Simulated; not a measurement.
# Co2, PBE: a self-consistent calculation at fixed positions

Program: an electronic-structure code (development build), plane waves with its own PAW datasets. The cell is a known structure type with other elements put in, then strained and with its atoms displaced. It was generated, and needn't be a real material.

## Input

Lengths are in Å, energies in eV and positions fractional. Keys for the starting density, mixing and convergence are left out.

```yaml
crystal:
  lattice:
    - [2.510277, -0.023922, -0.011277]
    - [-1.275851, 2.149075, -0.007161]
    - [-0.017857, -0.023404, 3.998945]
  atoms:
    - { symbol: Co, position: [0.316338, 0.653851, 0.281156] }
    - { symbol: Co, position: [0.562341, 0.27216, 0.733733] }
kpoints:
  mp_grid: { grid: [8, 8, 5], shift: [0.5, 0.0, 0.0] }
magnetization:
  spin_polarized: false
scf:
  occupations: { method: fermi_dirac }
  lower_state_search: "off"
hamiltonian:
  pseudopotentials: { kind: paw }
  xc: pbe
basis:
  ecutwfc: 420
```

## Result

- Free energy: -10251.7084 eV per cell, -5125.8542 eV per atom (its zero depends on the PAW datasets)
- Energy extrapolated to zero smearing: -10251.6168 eV per cell
- Valence electrons: 34
- k-points at the start of the run: 160
- Spin: not polarised

Electrons near each atom are the smooth valence density's integral over a sphere (radii in Å: Co 1.39). The spheres may overlap, only waves up to 11 Å⁻¹ are summed, and the values aren't ionic charges.

| Atom | Electrons |
|---|---|
| Co 1 | 17.18 |
| Co 2 | 17.18 |

Long-wave Fourier components of the smooth valence density, as its integral over the cell times exp(-iG·r), in electrons:

| h k l | d, Å | Re | Im |
|---|---|---|---|
| 0 0 1 | 3.999 | -4.22 | 0.20 |
| 1 -1 0 | 2.183 | -7.90 | -1.18 |
| 1 0 0 | 2.146 | -13.4 | -5.38 |
| 0 1 0 | 2.137 | -7.11 | -1.68 |
| 0 0 2 | 1.999 | -18.1 | 1.70 |
| 1 -1 -1 | 1.917 | -15.3 | -3.03 |
| 1 -1 1 | 1.914 | 17.6 | 1.80 |
| 1 0 -1 | 1.902 | 13.2 | 6.02 |
| 0 1 -1 | 1.894 | -15.1 | -4.33 |
| 1 0 1 | 1.880 | -9.89 | -3.44 |
| 0 1 1 | 1.875 | 17.2 | 3.23 |
| 1 -1 -2 | 1.476 | 8.67 | 2.14 |
| 1 0 -2 | 1.473 | 5.87 | 3.01 |
| 1 -1 2 | 1.473 | 1.43 | 0.08 |

This state isn't known to be the ground state.
